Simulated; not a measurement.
# Pb2Ti2O6, PBE +U: a self-consistent calculation at fixed positions

Program: an electronic-structure code (development build), plane waves with its own PAW datasets. The cell matches entry 9011191 of the Crystallography Open Database, at 0.963 times its volume per atom.

## Input

Lengths are in Å, energies in eV and positions fractional. Keys for the starting density, mixing and convergence are left out.

```yaml
crystal:
  lattice:
    - [3.84982869, 0.0, 4.11444887]
    - [0.0, 3.84982869, 0.0]
    - [3.84982869, 0.0, -4.11444887]
  atoms:
    - { symbol: Pb, position: [0.0, 0.0, 0.0] }
    - { symbol: Pb, position: [0.5, 0.0, 0.5] }
    - { symbol: Ti, position: [0.0205, 0.5, 0.4795] }
    - { symbol: Ti, position: [0.5205, 0.5, 0.9795] }
    - { symbol: O, position: [0.3074, 0.5, 0.1926] }
    - { symbol: O, position: [0.8074, 0.5, 0.6926] }
    - { symbol: O, position: [0.0604, 0.0, 0.4396] }
    - { symbol: O, position: [0.5604, 0.0, 0.9396] }
    - { symbol: O, position: [0.3104, 0.5, 0.6896] }
    - { symbol: O, position: [0.8104, 0.5, 0.1896] }
kpoints:
  mp_grid: { grid: [3, 5, 3], shift: [0.0, 0.0, 0.0] }
magnetization:
  spin_polarized: true
scf:
  occupations: { method: fermi_dirac }
hamiltonian:
  pseudopotentials: { kind: paw }
  xc: pbe
  hubbard:
    projectors: all-electron-ortho-atomic
    sites: [{ species: Ti, l: d, u_eff: 6.53 }]
basis:
  ecutwfc: 420
```

## Result

- Free energy: -32213.6086 eV per cell, -3221.3609 eV per atom (its zero depends on the PAW datasets)
- Energy extrapolated to zero smearing: -32213.6086 eV per cell
- Valence electrons: 88
- k-points at the start of the run: 12
- Spin: collinear, with every site's spin moment under 0.01 μB

Electrons near each atom are the smooth valence density's integral over a sphere (radii in Å: Pb 1.40, Ti 1.40, O 0.95). The spheres may overlap, only waves up to 11 Å⁻¹ are summed, and the values aren't ionic charges.

| Atom | Electrons |
|---|---|
| Pb 1 | 11.89 |
| Pb 2 | 11.89 |
| Ti 3 | 12.09 |
| Ti 4 | 12.09 |
| O 5 | 5.75 |
| O 6 | 5.75 |
| O 7 | 5.77 |
| O 8 | 5.77 |
| O 9 | 5.78 |
| O 10 | 5.78 |

Long-wave Fourier components of the smooth valence density, as its integral over the cell times exp(-iG·r), in electrons:

| h k l | d, Å | Re | Im |
|---|---|---|---|
| 1 0 -1 | 4.114 | -4.83 | 11.7 |
| 0 1 0 | 3.850 | -8.47 | 0.00 |
| 1 0 1 | 3.850 | -8.47 | 0.00 |
| 0 0 2 | 2.811 | 20.4 | -2.28 |
| 1 1 -1 | 2.811 | 20.5 | 2.27 |
| 1 -1 -1 | 2.811 | 20.5 | 2.27 |
| 2 0 0 | 2.811 | 20.4 | 2.28 |
| 1 1 1 | 2.722 | 18.0 | 0.00 |
| 1 -1 1 | 2.722 | 18.0 | 0.00 |
| 0 1 2 | 2.270 | 15.7 | 11.9 |
| 0 1 -2 | 2.270 | 15.7 | -11.9 |
| 2 1 0 | 2.270 | 15.7 | -11.9 |
| 2 -1 0 | 2.270 | 15.7 | -11.9 |
| 2 0 -2 | 2.057 | 19.0 | -24.0 |

This state isn't known to be the ground state.
